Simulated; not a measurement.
# Hg2In4S8, PBE: a self-consistent calculation at fixed positions

Program: an electronic-structure code (development build), plane waves with its own PAW datasets. The cell is strained, with displaced atoms. It was generated, and needn't be a real material.

## Input

Lengths are in Å, energies in eV and positions fractional. Keys for the starting density, mixing and convergence are left out.

```yaml
crystal:
  lattice:
    - [-0.109496, 5.277681, 5.329481]
    - [5.502894, -0.186771, 5.406756]
    - [5.417998, 5.270059, -0.101874]
  atoms:
    - { symbol: Hg, position: [0.988159, 0.98329, 0.040314] }
    - { symbol: Hg, position: [0.2271, 0.23797, 0.296291] }
    - { symbol: In, position: [0.610083, 0.62776, 0.661143] }
    - { symbol: In, position: [0.108595, 0.626942, 0.650006] }
    - { symbol: In, position: [0.629356, 0.64276, 0.116646] }
    - { symbol: In, position: [0.643622, 0.081528, 0.649278] }
    - { symbol: S, position: [0.395006, 0.392785, 0.380631] }
    - { symbol: S, position: [0.420686, 0.856243, 0.845225] }
    - { symbol: S, position: [0.362681, 0.395213, 0.843255] }
    - { symbol: S, position: [0.82455, 0.401444, 0.898386] }
    - { symbol: S, position: [0.821026, 0.363243, 0.408868] }
    - { symbol: S, position: [0.85526, 0.887015, 0.810158] }
    - { symbol: S, position: [0.367969, 0.838416, 0.377143] }
    - { symbol: S, position: [0.842401, 0.839269, 0.426625] }
kpoints:
  mp_grid: { grid: [3, 3, 3], shift: [0.5, 0.0, 0.0] }
magnetization:
  spin_polarized: false
scf:
  occupations: { method: fermi_dirac, width: 0.0126 }
  lower_state_search: "off"
hamiltonian:
  pseudopotentials: { kind: paw }
  xc: pbe
basis:
  ecutwfc: 420
```

## Result

- Free energy: -57236.7636 eV per cell, -4088.3403 eV per atom (its zero depends on the PAW datasets)
- Energy extrapolated to zero smearing: -57236.7636 eV per cell
- Valence electrons: 140
- k-points at the start of the run: 14
- Spin: not polarised

Electrons near each atom are the smooth valence density's integral over a sphere (radii in Å: Hg 1.40, In 1.40, S 1.32). The spheres may overlap, only waves up to 11 Å⁻¹ are summed, and the values aren't ionic charges.

| Atom | Electrons |
|---|---|
| Hg 1 | 18.47 |
| Hg 2 | 18.54 |
| In 3 | 11.67 |
| In 4 | 11.54 |
| In 5 | 11.47 |
| In 6 | 11.95 |
| S 7 | 5.29 |
| S 8 | 5.51 |
| S 9 | 5.33 |
| S 10 | 5.37 |
| S 11 | 5.33 |
| S 12 | 5.82 |
| S 13 | 5.34 |
| S 14 | 5.47 |

Long-wave Fourier components of the smooth valence density, as the integral over the cell of the density times exp(-iG·r), in electrons:

| h k l | d, Å | Re | Im |
|---|---|---|---|
| 0 1 0 | 6.408 | 2.98 | 6.11 |
| 1 0 0 | 6.285 | 0.85 | 4.74 |
| 0 0 1 | 6.277 | -3.29 | 2.58 |
| 1 1 1 | 6.119 | -0.60 | -4.01 |
| 0 1 1 | 5.513 | -7.06 | 1.27 |
| 1 1 0 | 5.417 | -0.92 | -0.59 |
| 1 0 1 | 5.362 | -5.76 | -0.56 |
| 1 -1 0 | 3.914 | 31.1 | 5.62 |
| 0 1 -1 | 3.876 | 28.6 | 8.67 |
| 1 0 -1 | 3.874 | 28.2 | 11.4 |
| 1 2 1 | 3.853 | 30.4 | -1.27 |
| 1 1 2 | 3.777 | 29.3 | -10.7 |
| 2 1 1 | 3.749 | 29.8 | 1.88 |
| 0 2 1 | 3.349 | 26.1 | 24.5 |

This state isn't known to be the ground state.
